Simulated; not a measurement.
# Ba2O6NaIr, PBE: a self-consistent calculation at fixed positions

Program: an electronic-structure code (development build), plane waves with its own PAW datasets. The cell is a known structure type with other elements put in, then strained and with its atoms displaced. It was generated, and needn't be a real material.

## Input

Lengths are in Å, energies in eV and positions fractional. Keys for the starting density, mixing and convergence are left out.

```yaml
crystal:
  lattice:
    - [0.009027, 4.1181, 4.123771]
    - [4.179861, -0.010747, 4.143545]
    - [4.177928, 4.135941, -0.008814]
  atoms:
    - { symbol: Ba, position: [0.245043, 0.240902, 0.270654] }
    - { symbol: Ba, position: [0.757388, 0.732673, 0.750944] }
    - { symbol: O, position: [0.758904, 0.246789, 0.220681] }
    - { symbol: O, position: [0.240009, 0.778469, 0.199717] }
    - { symbol: O, position: [0.227344, 0.787837, 0.753014] }
    - { symbol: O, position: [0.792564, 0.214619, 0.779211] }
    - { symbol: O, position: [0.240645, 0.205361, 0.773208] }
    - { symbol: O, position: [0.751948, 0.774946, 0.245993] }
    - { symbol: Na, position: [0.511293, 0.500651, 0.504555] }
    - { symbol: Ir, position: [0.997369, 0.993703, 0.017773] }
kpoints:
  mp_grid: { grid: [4, 4, 4], shift: [0.5, 0.0, 0.0] }
magnetization:
  spin_polarized: false
scf:
  occupations: { method: fermi_dirac }
  lower_state_search: "off"
hamiltonian:
  pseudopotentials: { kind: paw }
  xc: pbe
basis:
  ecutwfc: 420
```

## Result

- Free energy: -28727.8511 eV per cell, -2872.7851 eV per atom (its zero depends on the PAW datasets)
- Energy extrapolated to zero smearing: -28727.7318 eV per cell
- Valence electrons: 82
- k-points at the start of the run: 32
- Spin: not polarised

Electrons near each atom are the smooth valence density's integral over a sphere (radii in Å: Ba 1.40, O 0.95, Na 1.40, Ir 1.40). The spheres may overlap, only waves up to 11 Å⁻¹ are summed, and the values aren't ionic charges.

| Atom | Electrons |
|---|---|
| Ba 1 | 7.36 |
| Ba 2 | 7.36 |
| O 3 | 5.67 |
| O 4 | 5.77 |
| O 5 | 5.65 |
| O 6 | 5.72 |
| O 7 | 5.69 |
| O 8 | 5.67 |
| Na 9 | 8.65 |
| Ir 10 | 17.45 |

Long-wave Fourier components of the smooth valence density, as its integral over the cell times exp(-iG·r), in electrons:

| h k l | d, Å | Re | Im |
|---|---|---|---|
| 0 1 0 | 4.802 | 11.0 | 0.55 |
| 0 0 1 | 4.800 | 9.23 | -0.89 |
| 1 1 1 | 4.786 | 11.6 | 0.19 |
| 1 0 0 | 4.772 | 9.08 | 0.64 |
| 0 1 1 | 4.174 | 19.4 | -0.09 |
| 1 1 0 | 4.138 | 19.5 | -3.08 |
| 1 0 1 | 4.132 | 20.2 | 0.20 |
| 1 2 1 | 2.943 | 14.6 | -0.13 |
| 1 1 2 | 2.939 | 14.7 | -4.45 |
| 1 0 -1 | 2.935 | 13.7 | -0.56 |
| 1 -1 0 | 2.934 | 14.5 | -1.88 |
| 0 1 -1 | 2.934 | 14.7 | 0.20 |
| 2 1 1 | 2.914 | 14.4 | -0.43 |
| 0 2 1 | 2.515 | 3.43 | 0.64 |

This state isn't known to be the ground state.
